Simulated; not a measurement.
# Ba2I2F2, PBE: a self-consistent calculation at fixed positions

Program: an electronic-structure code (development build), plane waves with its own PAW datasets. The cell is strained, with displaced atoms. It was generated, and needn't be a real material.

## Input

Lengths are in Å, energies in eV and positions fractional. Keys for the starting density, mixing and convergence are left out.

```yaml
crystal:
  lattice:
    - [4.687675, 0.075006, -0.023335]
    - [0.075006, 4.691095, -0.059844]
    - [-0.039922, -0.102381, 8.043936]
  atoms:
    - { symbol: Ba, position: [0.233667, 0.28347, 0.185575] }
    - { symbol: Ba, position: [0.733458, 0.795234, 0.805767] }
    - { symbol: I, position: [0.257136, 0.246003, 0.680999] }
    - { symbol: I, position: [0.687505, 0.770367, 0.332011] }
    - { symbol: F, position: [0.694245, 0.276256, 0.977587] }
    - { symbol: F, position: [0.267476, 0.746631, 0.000668] }
kpoints:
  mp_grid: { grid: [4, 4, 3], shift: [0.0, 0.5, 0.0] }
magnetization:
  spin_polarized: false
scf:
  occupations: { method: fermi_dirac }
  lower_state_search: "off"
hamiltonian:
  pseudopotentials: { kind: paw }
  xc: pbe
basis:
  ecutwfc: 420
```

## Result

- Free energy: -28552.8048 eV per cell, -4758.8008 eV per atom (its zero depends on the PAW datasets)
- Energy extrapolated to zero smearing: -28552.8048 eV per cell
- Valence electrons: 68
- k-points at the start of the run: 24
- Spin: not polarised

Electrons near each atom are the smooth valence density's integral over a sphere (radii in Å: Ba 1.40, I 1.40, F 0.96). The spheres may overlap, only waves up to 11 Å⁻¹ are summed, and the values aren't ionic charges.

| Atom | Electrons |
|---|---|
| Ba 1 | 7.32 |
| Ba 2 | 7.34 |
| I 3 | 15.19 |
| I 4 | 15.18 |
| F 5 | 6.68 |
| F 6 | 6.68 |

Long-wave Fourier components of the smooth valence density, as the integral over the cell of the density times exp(-iG·r), in electrons:

| h k l | d, Å | Re | Im |
|---|---|---|---|
| 0 0 1 | 8.042 | 5.41 | 1.72 |
| 0 1 0 | 4.688 | 1.30 | -0.12 |
| 1 0 0 | 4.686 | -8.75 | -1.38 |
| 0 1 -1 | 4.095 | -15.8 | -2.18 |
| 1 0 -1 | 4.065 | -11.2 | -3.50 |
| 1 0 1 | 4.032 | 10.8 | 1.28 |
| 0 0 2 | 4.021 | -9.88 | 2.46 |
| 0 1 1 | 4.006 | 11.7 | 0.14 |
| 1 1 0 | 3.368 | -18.5 | -0.96 |
| 1 -1 0 | 3.263 | 16.9 | 5.25 |
| 1 1 -1 | 3.135 | 20.9 | 2.19 |
| 0 1 -2 | 3.091 | 17.9 | -0.39 |
| 1 1 1 | 3.079 | 14.8 | 2.16 |
| 1 0 -2 | 3.066 | 22.3 | 5.05 |

This state isn't known to be the ground state.
